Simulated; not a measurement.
# Si2Ni6, PBE: a self-consistent calculation at fixed positions

Program: an electronic-structure code (development build), plane waves with its own PAW datasets. The cell is strained, with displaced atoms. It was generated, and needn't be a real material.

## Input

Lengths are in Å, energies in eV and positions fractional. Keys for the starting density, mixing and convergence are left out.

```yaml
crystal:
  lattice:
    - [3.594307, -0.070685, -3.532662]
    - [-0.046864, 3.5949, 0.023821]
    - [3.570236, -0.023042, 3.508591]
  atoms:
    - { symbol: Si, position: [0.981325, 0.968858, 0.025987] }
    - { symbol: Si, position: [0.476687, 0.038784, 0.447024] }
    - { symbol: Ni, position: [0.202999, 0.473944, 0.753621] }
    - { symbol: Ni, position: [0.756524, 0.493645, 0.235805] }
    - { symbol: Ni, position: [0.008604, 0.943723, 0.534485] }
    - { symbol: Ni, position: [0.511503, 0.00699, 0.979377] }
    - { symbol: Ni, position: [0.185025, 0.449007, 0.295076] }
    - { symbol: Ni, position: [0.782894, 0.605744, 0.754755] }
kpoints:
  mp_grid: { grid: [4, 5, 4], shift: [0.5, 0.5, 0.5] }
magnetization:
  spin_polarized: false
scf:
  occupations: { method: fermi_dirac }
  lower_state_search: "off"
hamiltonian:
  pseudopotentials: { kind: paw }
  xc: pbe
basis:
  ecutwfc: 420
```

## Result

- Free energy: -36310.1425 eV per cell, -4538.7678 eV per atom (its zero depends on the PAW datasets)
- Energy extrapolated to zero smearing: -36310.0571 eV per cell
- Valence electrons: 116
- k-points at the start of the run: 40
- Spin: not polarised

Electrons near each atom are the smooth valence density's integral over a sphere (radii in Å: Si 1.40, Ni 1.38). The spheres may overlap, only waves up to 11 Å⁻¹ are summed, and the values aren't ionic charges.

| Atom | Electrons |
|---|---|
| Si 1 | 4.00 |
| Si 2 | 3.56 |
| Ni 3 | 18.09 |
| Ni 4 | 18.16 |
| Ni 5 | 18.57 |
| Ni 6 | 17.89 |
| Ni 7 | 18.24 |
| Ni 8 | 18.53 |

Long-wave Fourier components of the smooth valence density, as its integral over the cell times exp(-iG·r), in electrons:

| h k l | d, Å | Re | Im |
|---|---|---|---|
| 1 0 0 | 5.037 | 15.1 | 1.89 |
| 0 0 1 | 5.005 | -1.84 | 5.01 |
| 0 1 0 | 3.594 | -23.1 | 5.83 |
| 1 0 1 | 3.581 | -25.9 | 10.1 |
| 1 0 -1 | 3.520 | -28.4 | 4.80 |
| 1 -1 0 | 2.965 | 0.96 | -4.20 |
| 0 1 -1 | 2.931 | 14.6 | -9.14 |
| 0 1 1 | 2.907 | -8.91 | 2.43 |
| 1 1 0 | 2.888 | -25.7 | 5.91 |
| 1 -1 1 | 2.570 | -22.9 | 7.65 |
| 1 -1 -1 | 2.532 | -21.3 | -6.12 |
| 2 0 0 | 2.519 | -16.8 | -12.7 |
| 1 1 1 | 2.504 | -28.3 | -11.6 |
| 0 0 2 | 2.502 | -23.1 | 3.87 |

This state isn't known to be the ground state.
